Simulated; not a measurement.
# Ru2Nb2, a composed functional: a self-consistent calculation at fixed positions

Program: an electronic-structure code (development build), plane waves with its own PAW datasets. The cell is strained, with displaced atoms. It was generated, and needn't be a real material.

## Input

Lengths are in Å, energies in eV and positions fractional. Keys for the starting density, mixing and convergence are left out.

```yaml
crystal:
  lattice:
    - [3.200354, -0.057129, -3.226515]
    - [-0.047317, 3.207621, 0.009812]
    - [3.165252, -0.037505, 3.191412]
  atoms:
    - { symbol: Ru, position: [0.987844, 0.525076, 0.474688] }
    - { symbol: Ru, position: [0.489122, 0.533492, 0.969571] }
    - { symbol: Nb, position: [0.996397, 0.965583, 0.020807] }
    - { symbol: Nb, position: [0.461668, 0.014389, 0.509355] }
kpoints:
  mp_grid: { grid: [3, 4, 3], shift: [0, 0, 0] }
magnetization:
  spin_polarized: false
scf:
  occupations: { method: fermi_dirac }
hamiltonian:
  pseudopotentials: { kind: paw }
  xc:
    exchange: pbe
    correlation: pbe
    exx: { coeff: 0.406, omega: 0.138 }
basis:
  ecutwfc: 420
```

## Result

The hybrid ran on the mesh above. Its free energy and density were then corrected to a 4×6×4 mesh, by adding the change that a PBE run showed between the two meshes.

- Free energy: -20874.8431 eV per cell, -5218.7108 eV per atom (its zero depends on the PAW datasets)
- Valence electrons: 58
- k-points at the start of the run: 19
- Spin: not polarised

Electrons near each atom are the smooth valence density's integral over a sphere (radii in Å: Ru 1.40, Nb 1.40). The spheres may overlap, only waves up to 11 Å⁻¹ are summed, and the values aren't ionic charges.

| Atom | Electrons |
|---|---|
| Ru 1 | 15.33 |
| Ru 2 | 15.30 |
| Nb 3 | 11.38 |
| Nb 4 | 11.34 |

Long-wave Fourier components of the smooth valence density, as its integral over the cell times exp(-iG·r), in electrons:

| h k l | d, Å | Re | Im |
|---|---|---|---|
| 1 0 0 | 4.543 | 0.27 | -1.97 |
| 0 0 1 | 4.494 | -0.12 | -0.28 |
| 1 0 -1 | 3.209 | -6.34 | 5.44 |
| 0 1 0 | 3.207 | -5.95 | 4.73 |
| 1 0 1 | 3.182 | -5.56 | -4.52 |
| 1 -1 0 | 2.651 | 0.10 | -2.63 |
| 0 1 -1 | 2.631 | -0.10 | 2.81 |
| 0 1 1 | 2.590 | 0.06 | 1.49 |
| 1 1 0 | 2.589 | -0.16 | -0.02 |
| 1 -1 1 | 2.293 | 21.6 | 5.67 |
| 1 -1 -1 | 2.275 | 22.7 | 2.59 |
| 2 0 0 | 2.272 | 22.3 | 4.30 |
| 1 1 -1 | 2.261 | 21.8 | -1.35 |
| 0 0 2 | 2.247 | 21.5 | 3.01 |

This state isn't known to be the ground state.
